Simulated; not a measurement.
# Gd2Zn6O3, PBE: a self-consistent calculation at fixed positions

Program: an electronic-structure code (development build), plane waves with its own PAW datasets. The cell is a known structure type with other elements put in, then strained and with its atoms displaced. It was generated, and needn't be a real material.

## Input

Lengths are in Å, energies in eV and positions fractional. Keys for the starting density, mixing and convergence are left out.

```yaml
crystal:
  lattice:
    - [3.494848, 6.491565, 0.081763]
    - [-3.317391, 6.38911, 0.210845]
    - [-0.068494, 0.089642, 3.869348]
  atoms:
    - { symbol: Gd, position: [0.330412, 0.333852, 0.003521] }
    - { symbol: Gd, position: [0.666801, 0.671768, 0.991667] }
    - { symbol: Zn, position: [0.712459, 0.289231, 0.487918] }
    - { symbol: Zn, position: [0.286207, 0.994427, 0.51126] }
    - { symbol: Zn, position: [0.992955, 0.72157, 0.501181] }
    - { symbol: O, position: [0.377204, 0.617344, 0.490892] }
    - { symbol: O, position: [0.606597, 0.000539, 0.516864] }
    - { symbol: O, position: [0.002613, 0.383476, 0.492211] }
    - { symbol: Zn, position: [0.197329, 0.809671, 0.988123] }
    - { symbol: Zn, position: [0.797295, 0.003938, 0.007185] }
    - { symbol: Zn, position: [0.010408, 0.18592, 0.988619] }
kpoints:
  mp_grid: { grid: [3, 3, 5], shift: [0.0, 0.0, 0.0] }
magnetization:
  spin_polarized: false
scf:
  occupations: { method: fermi_dirac }
  lower_state_search: "off"
hamiltonian:
  pseudopotentials: { kind: paw }
  xc: pbe
basis:
  ecutwfc: 420
```

## Result

- Free energy: -40265.9337 eV per cell, -3660.5394 eV per atom (its zero depends on the PAW datasets)
- Energy extrapolated to zero smearing: -40265.0203 eV per cell
- Valence electrons: 126
- k-points at the start of the run: 23
- Spin: not polarised

Electrons near each atom are the smooth valence density's integral over a sphere (radii in Å: Gd 1.40, Zn 1.40, O 0.95). The spheres may overlap, only waves up to 11 Å⁻¹ are summed, and the values aren't ionic charges.

| Atom | Electrons |
|---|---|
| Gd 1 | 15.84 |
| Gd 2 | 15.84 |
| Zn 3 | 11.24 |
| Zn 4 | 11.33 |
| Zn 5 | 11.26 |
| O 6 | 5.47 |
| O 7 | 5.46 |
| O 8 | 5.45 |
| Zn 9 | 11.51 |
| Zn 10 | 11.48 |
| Zn 11 | 11.52 |

Long-wave Fourier components of the smooth valence density, as its integral over the cell times exp(-iG·r), in electrons:

| h k l | d, Å | Re | Im |
|---|---|---|---|
| 1 1 0 | 6.433 | 5.21 | -0.45 |
| 1 0 0 | 6.093 | 5.49 | -0.78 |
| 0 1 0 | 5.943 | 7.68 | 0.64 |
| 0 0 1 | 3.864 | 10.3 | 1.37 |
| 2 1 0 | 3.679 | 2.88 | -2.07 |
| 1 2 0 | 3.580 | 4.93 | -0.46 |
| 1 -1 0 | 3.403 | 4.32 | 0.52 |
| 1 1 1 | 3.383 | 1.81 | -0.81 |
| 0 1 1 | 3.323 | 0.13 | 1.19 |
| 1 0 -1 | 3.280 | -0.43 | -0.69 |
| 1 1 -1 | 3.246 | -1.69 | 0.64 |
| 1 0 1 | 3.246 | 1.78 | -0.30 |
| 2 2 0 | 3.216 | -16.3 | -1.10 |
| 0 1 -1 | 3.162 | 3.27 | -1.95 |

This state isn't known to be the ground state.
